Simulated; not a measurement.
# LaAu2, a composed functional: a self-consistent calculation at fixed positions

Program: an electronic-structure code (development build), plane waves with its own PAW datasets. The cell is a known structure type with other elements put in, at an estimated volume. It was generated, and needn't be a real material.

## Input

Lengths are in Å, energies in eV and positions fractional. Keys for the starting density, mixing and convergence are left out.

```yaml
crystal:
  lattice:
    - [0.0, 3.851849, 0.0]
    - [3.851849, 0.0, 0.0]
    - [1.925925, 1.925925, -4.669081]
  atoms:
    - { symbol: La, position: [0.0, 0.0, 0.0] }
    - { symbol: Au, position: [0.333, 0.333, 0.334] }
    - { symbol: Au, position: [0.667, 0.667, 0.666] }
kpoints:
  mp_grid: { grid: [5, 5, 4], shift: [0.5, 0.5, 0.5] }
magnetization:
  spin_polarized: false
scf:
  occupations: { method: fermi_dirac }
  lower_state_search: "off"
hamiltonian:
  pseudopotentials: { kind: paw }
  xc: { exchange: rpw86, correlation: pbe }
basis:
  ecutwfc: 420
```

## Result

- Free energy: -32767.2587 eV per cell, -10922.4196 eV per atom (its zero depends on the PAW datasets)
- Energy extrapolated to zero smearing: -32767.2326 eV per cell
- Valence electrons: 49
- k-points at the start of the run: 30
- Spin: not polarised

Electrons near each atom are the smooth valence density's integral over a sphere (radii in Å: La 1.40, Au 1.40). The spheres may overlap, only waves up to 11 Å⁻¹ are summed, and the values aren't ionic charges.

| Atom | Electrons |
|---|---|
| La 1 | 8.26 |
| Au 2 | 17.87 |
| Au 3 | 17.87 |

Long-wave Fourier components of the smooth valence density, as the integral over the cell of the density times exp(-iG·r), in electrons:

| h k l | d, Å | Re | Im |
|---|---|---|---|
| 0 0 1 | 4.669 | -8.63 | 0.00 |
| 0 1 0 | 3.561 | -8.19 | 0.00 |
| 1 0 0 | 3.561 | -8.19 | 0.00 |
| 0 1 1 | 3.561 | -8.19 | 0.00 |
| 1 0 1 | 3.561 | -8.19 | 0.00 |
| 1 1 1 | 2.724 | 24.7 | 0.00 |
| 1 -1 0 | 2.724 | 24.7 | 0.00 |
| 0 1 2 | 2.421 | 21.1 | 0.00 |
| 0 1 -1 | 2.421 | 21.1 | 0.00 |
| 1 0 2 | 2.421 | 21.1 | 0.00 |
| 1 0 -1 | 2.421 | 21.1 | 0.00 |
| 1 1 0 | 2.353 | -6.54 | 0.00 |
| 1 1 2 | 2.353 | -6.54 | 0.00 |
| 1 -1 1 | 2.353 | -6.54 | 0.00 |

This state isn't known to be the ground state.
